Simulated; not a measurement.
# Ru2C2O6, PBEsol: a self-consistent calculation at fixed positions

Program: an electronic-structure code (development build), plane waves with its own PAW datasets. The cell is a known structure type with other elements put in, at an estimated volume. It was generated, and needn't be a real material.

## Input

Lengths are in Å, energies in eV and positions fractional. Keys for the starting density, mixing and convergence are left out.

```yaml
crystal:
  lattice:
    - [4.5507427, 0.0, 0.0]
    - [-2.27537135, 3.94105964, 0.0]
    - [-2.27537135, 1.31368322, 4.91666384]
  atoms:
    - { symbol: Ru, position: [0.0, 0.0, 0.0] }
    - { symbol: Ru, position: [0.5, 0.5, 0.5] }
    - { symbol: C, position: [0.25, 0.75, 0.75] }
    - { symbol: C, position: [0.75, 0.25, 0.25] }
    - { symbol: O, position: [0.529, 0.75, 0.75] }
    - { symbol: O, position: [0.25, 0.029, 0.75] }
    - { symbol: O, position: [0.971, 0.471, 0.75] }
    - { symbol: O, position: [0.471, 0.25, 0.25] }
    - { symbol: O, position: [0.75, 0.971, 0.25] }
    - { symbol: O, position: [0.029, 0.529, 0.25] }
kpoints:
  mp_grid: { grid: [5, 5, 4], shift: [0.5, 0.5, 0.0] }
magnetization:
  spin_polarized: false
scf:
  occupations: { method: fermi_dirac }
  lower_state_search: "off"
hamiltonian:
  pseudopotentials: { kind: paw }
  xc: pbesol
basis:
  ecutwfc: 420
```

## Result

- Free energy: -15484.9014 eV per cell, -1548.4901 eV per atom (its zero depends on the PAW datasets)
- Energy extrapolated to zero smearing: -15484.8999 eV per cell
- Valence electrons: 76
- k-points at the start of the run: 33
- Spin: not polarised

Electrons near each atom are the smooth valence density's integral over a sphere (radii in Å: Ru 1.40, C 1.06, O 0.95). The spheres may overlap, only waves up to 11 Å⁻¹ are summed, and the values aren't ionic charges.

| Atom | Electrons |
|---|---|
| Ru 1 | 15.53 |
| Ru 2 | 15.53 |
| C 3 | 6.19 |
| C 4 | 6.19 |
| O 5 | 6.03 |
| O 6 | 6.03 |
| O 7 | 6.03 |
| O 8 | 6.03 |
| O 9 | 6.03 |
| O 10 | 6.03 |

Long-wave Fourier components of the smooth valence density, as its integral over the cell times exp(-iG·r), in electrons:

| h k l | d, Å | Re | Im |
|---|---|---|---|
| 0 1 1 | 3.476 | 10.9 | 0.00 |
| 1 0 -1 | 3.476 | 10.9 | 0.00 |
| 1 -1 0 | 3.476 | 10.9 | 0.00 |
| 0 1 -1 | 2.693 | 26.1 | 0.00 |
| 1 -1 -2 | 2.693 | 26.1 | 0.00 |
| 1 0 1 | 2.693 | 26.1 | 0.00 |
| 0 0 2 | 2.458 | -10.1 | 0.00 |
| 1 1 0 | 2.275 | 7.87 | 0.00 |
| 1 -2 -1 | 2.275 | 7.87 | 0.00 |
| 2 -1 -1 | 2.275 | 7.87 | 0.00 |
| 1 1 1 | 2.065 | 14.5 | 0.00 |
| 1 1 -1 | 2.065 | -14.5 | 0.00 |
| 1 -2 0 | 2.065 | 14.5 | 0.00 |
| 1 -2 -2 | 2.065 | -14.5 | 0.00 |

This state isn't known to be the ground state.
